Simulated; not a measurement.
# C8Ca4, PBE: a self-consistent calculation at fixed positions

Program: an electronic-structure code (development build), plane waves with its own PAW datasets. The cell is strained, with displaced atoms. It was generated, and needn't be a real material.

## Input

Lengths are in Å, energies in eV and positions fractional. Keys for the starting density, mixing and convergence are left out.

```yaml
crystal:
  lattice:
    - [4.31967187, 5.95883415, -0.04931782]
    - [4.26172043, -5.93259597, -0.06774888]
    - [0.23051247, 0.22870634, -4.08739984]
  atoms:
    - { symbol: C, position: [0.31295464, 0.05301786, 0.80969165] }
    - { symbol: C, position: [0.68647334, 0.94076381, 0.18716598] }
    - { symbol: Ca, position: [0.51822108, 0.22629021, 0.27891409] }
    - { symbol: Ca, position: [0.48902156, 0.76747902, 0.72335266] }
    - { symbol: Ca, position: [0.97894711, 0.7627614, 0.22938115] }
    - { symbol: Ca, position: [0.01473955, 0.23603238, 0.79199396] }
    - { symbol: C, position: [0.19777613, 0.93852846, 0.68465527] }
    - { symbol: C, position: [0.8120548, 0.05033731, 0.32239268] }
    - { symbol: C, position: [0.76366605, 0.43648517, 0.68955299] }
    - { symbol: C, position: [0.25010084, 0.58060814, 0.30854223] }
    - { symbol: C, position: [0.74128604, 0.56064816, 0.81255852] }
    - { symbol: C, position: [0.24656102, 0.43439282, 0.171287] }
kpoints:
  mp_grid: { grid: [3, 3, 5], shift: [0.5, 0.5, 0.5] }
magnetization:
  spin_polarized: false
scf:
  occupations: { method: fermi_dirac }
  lower_state_search: "off"
hamiltonian:
  pseudopotentials: { kind: paw }
  xc: pbe
basis:
  ecutwfc: 420
```

## Result

- Free energy: -9271.1038 eV per cell, -772.5920 eV per atom (its zero depends on the PAW datasets)
- Energy extrapolated to zero smearing: -9271.1038 eV per cell
- Valence electrons: 72
- k-points at the start of the run: 23
- Spin: not polarised

Electrons near each atom are the smooth valence density's integral over a sphere (radii in Å: C 1.06, Ca 1.40). The spheres may overlap, only waves up to 11 Å⁻¹ are summed, and the values aren't ionic charges.

| Atom | Electrons |
|---|---|
| C 1 | 4.54 |
| C 2 | 4.41 |
| Ca 3 | 8.34 |
| Ca 4 | 8.38 |
| Ca 5 | 8.35 |
| Ca 6 | 8.37 |
| C 7 | 4.53 |
| C 8 | 4.40 |
| C 9 | 4.67 |
| C 10 | 4.34 |
| C 11 | 4.67 |
| C 12 | 4.34 |

Long-wave Fourier components of the smooth valence density, as its integral over the cell times exp(-iG·r), in electrons:

| h k l | d, Å | Re | Im |
|---|---|---|---|
| 1 0 0 | 6.958 | -0.11 | 0.60 |
| 0 1 0 | 6.931 | 4.03 | 0.70 |
| 1 -1 0 | 5.937 | -1.20 | 0.23 |
| 1 1 0 | 4.281 | -0.97 | -0.57 |
| 0 0 1 | 4.084 | 0.43 | 0.15 |
| 1 0 1 | 3.666 | 4.40 | -0.74 |
| 2 -1 0 | 3.598 | 7.48 | 0.64 |
| 1 -2 0 | 3.587 | -0.01 | -0.49 |
| 0 1 1 | 3.558 | -0.33 | -1.42 |
| 0 1 -1 | 3.481 | -1.07 | -0.48 |
| 2 0 0 | 3.479 | 5.37 | 0.22 |
| 0 2 0 | 3.465 | -9.09 | -0.35 |
| 1 -1 1 | 3.453 | -1.63 | 1.18 |
| 1 0 -1 | 3.394 | 0.85 | -0.14 |

This state isn't known to be the ground state.
